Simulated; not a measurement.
# K4F9PSb2, r2SCAN: a self-consistent calculation at fixed positions

Program: an electronic-structure code (development build), plane waves with its own PAW datasets. The cell is a crystal's, with a point defect. It was generated, and needn't be a real material.

## Input

Lengths are in Å, energies in eV and positions fractional. Keys for the starting density, mixing and convergence are left out.

```yaml
crystal:
  lattice:
    - [6.399697, 0.025821, 0.011085]
    - [3.171618, -6.975369, 0.016215]
    - [-0.01152, 0.010145, -6.580782]
  atoms:
    - { symbol: K, position: [0.729582, 0.530181, 0.725317] }
    - { symbol: K, position: [0.256039, 0.504912, 0.258653] }
    - { symbol: F, position: [0.327924, 0.738194, 0.975898] }
    - { symbol: F, position: [0.65148, 0.224977, 0.478148] }
    - { symbol: F, position: [0.095299, 0.240508, 0.039075] }
    - { symbol: F, position: [0.884264, 0.762452, 0.531939] }
    - { symbol: F, position: [0.6512, 0.225648, 0.051873] }
    - { symbol: F, position: [0.371789, 0.749248, 0.510169] }
    - { symbol: F, position: [0.912199, 0.770657, 0.993361] }
    - { symbol: F, position: [0.127281, 0.22956, 0.482771] }
    - { symbol: F, position: [0.245288, 0.514995, 0.754872] }
    - { symbol: P, position: [0.763035, 0.470502, 0.238656] }
    - { symbol: K, position: [0.592192, 0.861046, 0.249858] }
    - { symbol: K, position: [0.425581, 0.147527, 0.749279] }
    - { symbol: Sb, position: [0.117333, 0.804704, 0.762426] }
    - { symbol: Sb, position: [0.924023, 0.157324, 0.247622] }
kpoints:
  mp_grid: { grid: [3, 3, 3], shift: [0.5, 0.5, 0.5] }
magnetization:
  spin_polarized: false
scf:
  occupations: { method: methfessel_paxton, width: 0.0805 }
  lower_state_search: "off"
hamiltonian:
  pseudopotentials: { kind: paw }
  xc: r2scan
basis:
  ecutwfc: 500
```

## Result

- Free energy: -27224.1006 eV per cell, -1701.5063 eV per atom (its zero depends on the PAW datasets)
- Energy extrapolated to zero smearing: -27224.0972 eV per cell
- Valence electrons: 134
- k-points at the start of the run: 14
- Spin: not polarised

Electrons near each atom are the smooth valence density's integral over a sphere (radii in Å: K 1.40, F 0.96, P 1.39, Sb 1.40). The spheres may overlap, only waves up to 11 Å⁻¹ are summed, and the values aren't ionic charges.

| Atom | Electrons |
|---|---|
| K 1 | 7.83 |
| K 2 | 7.82 |
| F 3 | 6.82 |
| F 4 | 6.71 |
| F 5 | 6.74 |
| F 6 | 6.71 |
| F 7 | 6.74 |
| F 8 | 6.71 |
| F 9 | 6.73 |
| F 10 | 6.71 |
| F 11 | 6.74 |
| P 12 | 4.50 |
| K 13 | 7.90 |
| K 14 | 7.86 |
| Sb 15 | 13.29 |
| Sb 16 | 13.40 |

Long-wave Fourier components of the smooth valence density, as its integral over the cell times exp(-iG·r), in electrons:

| h k l | d, Å | Re | Im |
|---|---|---|---|
| 0 1 0 | 6.988 | -0.69 | 2.76 |
| 0 0 1 | 6.581 | -0.56 | 0.03 |
| 1 0 0 | 5.836 | 12.3 | -5.17 |
| 1 1 0 | 5.801 | 15.2 | 6.24 |
| 0 1 -1 | 4.798 | 20.7 | 7.19 |
| 0 1 1 | 4.783 | -19.3 | -5.41 |
| 1 0 -1 | 4.371 | -12.7 | 0.38 |
| 1 0 1 | 4.362 | 20.6 | -4.35 |
| 1 1 -1 | 4.361 | 16.1 | 4.05 |
| 1 1 1 | 4.342 | -8.31 | 2.16 |
| 1 -1 0 | 3.781 | -7.29 | 6.04 |
| 1 2 0 | 3.752 | -10.2 | 0.42 |
| 0 2 0 | 3.494 | -40.9 | -9.61 |
| 0 0 2 | 3.290 | -4.86 | -4.17 |

This state isn't known to be the ground state.
